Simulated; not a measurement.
# S4Ta2Na2, r2SCAN: a self-consistent calculation at fixed positions

Program: an electronic-structure code (development build), plane waves with its own PAW datasets. The cell is a known structure type with other elements put in, then strained and with its atoms displaced. It was generated, and needn't be a real material.

## Input

Lengths are in Å, energies in eV and positions fractional. Keys for the starting density, mixing and convergence are left out.

```yaml
crystal:
  lattice:
    - [1.696859, 2.872076, 0.042473]
    - [-1.649972, 2.845006, 0.029381]
    - [0.057874, 0.183389, 14.778751]
  atoms:
    - { symbol: S, position: [0.322343, 0.382098, 0.148476] }
    - { symbol: S, position: [0.695242, 0.684023, 0.638611] }
    - { symbol: S, position: [0.366895, 0.28256, 0.36488] }
    - { symbol: S, position: [0.676599, 0.688364, 0.856439] }
    - { symbol: Ta, position: [0.028014, 0.006972, 0.245799] }
    - { symbol: Ta, position: [0.019359, 0.968599, 0.762824] }
    - { symbol: Na, position: [0.030098, 0.983275, 0.00864] }
    - { symbol: Na, position: [0.02648, 0.045639, 0.494303] }
kpoints:
  mp_grid: { grid: [6, 6, 2], shift: [0.5, 0.5, 0.0] }
magnetization:
  spin_polarized: false
scf:
  occupations: { method: fermi_dirac, width: 0.0239 }
  lower_state_search: "off"
hamiltonian:
  pseudopotentials: { kind: paw }
  xc: r2scan
basis:
  ecutwfc: 500
```

## Result

- Free energy: -26498.3848 eV per cell, -3312.2981 eV per atom (its zero depends on the PAW datasets)
- Energy extrapolated to zero smearing: -26498.3848 eV per cell
- Valence electrons: 68
- k-points at the start of the run: 36
- Spin: not polarised

Electrons near each atom are the smooth valence density's integral over a sphere (radii in Å: S 1.32, Ta 1.40, Na 1.40). The spheres may overlap, only waves up to 11 Å⁻¹ are summed, and the values aren't ionic charges.

| Atom | Electrons |
|---|---|
| S 1 | 5.76 |
| S 2 | 5.41 |
| S 3 | 5.50 |
| S 4 | 5.80 |
| Ta 5 | 11.36 |
| Ta 6 | 11.38 |
| Na 7 | 8.32 |
| Na 8 | 8.39 |

Long-wave Fourier components of the smooth valence density, as its integral over the cell times exp(-iG·r), in electrons:

| h k l | d, Å | Re | Im |
|---|---|---|---|
| 0 0 1 | 14.775 | 0.79 | -0.83 |
| 0 0 2 | 7.388 | -10.4 | 1.03 |
| 0 0 3 | 4.925 | -3.85 | -1.67 |
| 0 0 4 | 3.694 | 16.7 | -1.54 |
| 0 0 5 | 2.955 | 4.76 | -3.46 |
| 1 0 0 | 2.908 | 20.7 | -3.72 |
| 0 1 0 | 2.868 | 20.8 | 0.22 |
| 1 0 1 | 2.864 | -6.07 | -0.42 |
| 1 1 0 | 2.858 | 19.0 | -3.48 |
| 1 0 -1 | 2.843 | 7.82 | -0.50 |
| 1 1 1 | 2.819 | 5.88 | 0.93 |
| 0 1 1 | 2.818 | -7.63 | 2.83 |
| 0 1 -1 | 2.812 | 7.97 | 3.53 |
| 1 1 -1 | 2.793 | -1.86 | 3.72 |

This state isn't known to be the ground state.
